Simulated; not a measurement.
# Lu3GeGa2Mn3, r2SCAN: a self-consistent calculation at fixed positions

Program: an electronic-structure code (development build), plane waves with its own PAW datasets. The cell is a crystal's, with a point defect. It was generated, and needn't be a real material.

## Input

Lengths are in Å, energies in eV and positions fractional. Keys for the starting density, mixing and convergence are left out.

```yaml
crystal:
  lattice:
    - [3.368799, 5.735962, -0.105617]
    - [-3.482524, 5.801621, -0.151628]
    - [0.028079, -0.090637, 4.047369]
  atoms:
    - { symbol: Lu, position: [0.592606, 0.435786, 0.546017] }
    - { symbol: Lu, position: [0.43029, 0.995573, 0.544796] }
    - { symbol: Lu, position: [0.001492, 0.535618, 0.489809] }
    - { symbol: Ge, position: [0.031895, 0.982166, 0.483019] }
    - { symbol: Ga, position: [0.375847, 0.334628, 0.084825] }
    - { symbol: Ga, position: [0.666217, 0.711206, 0.959247] }
    - { symbol: Mn, position: [0.273948, 0.792621, 0.041726] }
    - { symbol: Mn, position: [0.791231, 0.993851, 0.054711] }
    - { symbol: Mn, position: [0.051878, 0.220452, 0.005374] }
kpoints:
  mp_grid: { grid: [3, 3, 5], shift: [0.5, 0.0, 0.5] }
magnetization:
  spin_polarized: false
scf:
  occupations: { method: fermi_dirac }
  lower_state_search: "off"
hamiltonian:
  pseudopotentials: { kind: paw }
  xc: r2scan
basis:
  ecutwfc: 500
```

## Result

- Free energy: -67824.4991 eV per cell, -7536.0555 eV per atom (its zero depends on the PAW datasets)
- Energy extrapolated to zero smearing: -67824.2726 eV per cell
- Valence electrons: 160
- k-points at the start of the run: 23
- Spin: not polarised

Electrons near each atom are the smooth valence density's integral over a sphere (radii in Å: Lu 1.40, Ge 1.40, Ga 1.40, Mn 1.40). The spheres may overlap, only waves up to 11 Å⁻¹ are summed, and the values aren't ionic charges.

| Atom | Electrons |
|---|---|
| Lu 1 | 23.01 |
| Lu 2 | 23.11 |
| Lu 3 | 22.98 |
| Ge 4 | 13.33 |
| Ga 5 | 12.36 |
| Ga 6 | 12.62 |
| Mn 7 | 14.63 |
| Mn 8 | 14.52 |
| Mn 9 | 14.54 |

Long-wave Fourier components of the smooth valence density, as its integral over the cell times exp(-iG·r), in electrons:

| h k l | d, Å | Re | Im |
|---|---|---|---|
| 0 1 0 | 5.938 | 3.38 | -0.24 |
| 1 0 0 | 5.840 | -4.20 | -2.66 |
| 1 1 0 | 5.764 | -5.03 | -12.4 |
| 0 0 1 | 4.044 | -14.6 | -1.66 |
| 1 -1 0 | 3.425 | 1.60 | -10.4 |
| 0 1 -1 | 3.397 | 16.9 | 5.35 |
| 1 1 -1 | 3.382 | -4.35 | 7.51 |
| 1 2 0 | 3.379 | 8.32 | -9.40 |
| 1 0 -1 | 3.343 | 9.12 | 8.07 |
| 2 1 0 | 3.324 | -13.1 | 6.65 |
| 1 0 1 | 3.307 | -2.70 | -11.5 |
| 0 1 1 | 3.291 | 13.0 | 0.56 |
| 1 1 1 | 3.243 | 19.5 | 0.68 |
| 0 2 0 | 2.969 | 33.0 | 14.1 |

This state isn't known to be the ground state.
